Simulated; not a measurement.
# Mg3Au3Yb3, r2SCAN: a self-consistent calculation at fixed positions

Program: an electronic-structure code (development build), plane waves with its own PAW datasets. The cell is a known structure type with other elements put in, at an estimated volume. It was generated, and needn't be a real material.

## Input

Lengths are in Å, energies in eV and positions fractional. Keys for the starting density, mixing and convergence are left out.

```yaml
crystal:
  lattice:
    - [3.672938, 6.361715, 0.0]
    - [-3.672938, 6.361715, 0.0]
    - [0.0, 0.0, 4.008616]
  atoms:
    - { symbol: Mg, position: [0.754, 0.246, 0.5] }
    - { symbol: Mg, position: [0.246, 0.0, 0.5] }
    - { symbol: Mg, position: [0.0, 0.754, 0.5] }
    - { symbol: Au, position: [0.0, 0.0, 0.0] }
    - { symbol: Au, position: [0.3333, 0.3334, 0.5] }
    - { symbol: Au, position: [0.6667, 0.6666, 0.5] }
    - { symbol: Yb, position: [0.4125, 0.5875, 0.0] }
    - { symbol: Yb, position: [0.5875, 0.0, 0.0] }
    - { symbol: Yb, position: [0.0, 0.4125, 0.0] }
kpoints:
  mp_grid: { grid: [3, 3, 5], shift: [0.0, 0.0, 0.0] }
magnetization:
  spin_polarized: false
scf:
  occupations: { method: fermi_dirac }
  lower_state_search: standard
hamiltonian:
  pseudopotentials: { kind: paw }
  xc: r2scan
basis:
  ecutwfc: 500
```

## Result

- Free energy: -86693.4715 eV per cell, -9632.6079 eV per atom (its zero depends on the PAW datasets)
- Energy extrapolated to zero smearing: -86693.2821 eV per cell
- Valence electrons: 159
- k-points at the start of the run: 12
- Spin: not polarised

Electrons near each atom are the smooth valence density's integral over a sphere (radii in Å: Mg 1.40, Au 1.40, Yb 1.40). The spheres may overlap, only waves up to 11 Å⁻¹ are summed, and the values aren't ionic charges.

| Atom | Electrons |
|---|---|
| Mg 1 | 9.13 |
| Mg 2 | 9.14 |
| Mg 3 | 9.13 |
| Au 4 | 18.09 |
| Au 5 | 18.03 |
| Au 6 | 18.03 |
| Yb 7 | 22.08 |
| Yb 8 | 22.08 |
| Yb 9 | 22.08 |

Long-wave Fourier components of the smooth valence density, as the integral over the cell of the density times exp(-iG·r), in electrons:

| h k l | d, Å | Re | Im |
|---|---|---|---|
| 0 1 0 | 6.362 | -5.77 | 0.00 |
| 1 0 0 | 6.362 | -5.75 | 0.00 |
| 1 1 0 | 6.362 | -5.75 | 0.00 |
| 0 0 1 | 4.009 | 18.4 | 0.00 |
| 1 2 0 | 3.673 | 10.8 | 20.3 |
| 1 -1 0 | 3.673 | 10.8 | 20.3 |
| 2 1 0 | 3.673 | 10.8 | -20.3 |
| 0 1 1 | 3.392 | 5.69 | 0.00 |
| 0 1 -1 | 3.392 | 5.69 | 0.00 |
| 1 0 1 | 3.392 | 5.68 | 0.00 |
| 1 0 -1 | 3.392 | 5.68 | 0.00 |
| 1 1 1 | 3.392 | 5.68 | 0.00 |
| 1 1 -1 | 3.392 | 5.68 | 0.00 |
| 0 2 0 | 3.181 | 25.2 | 0.00 |

This state isn't known to be the ground state.
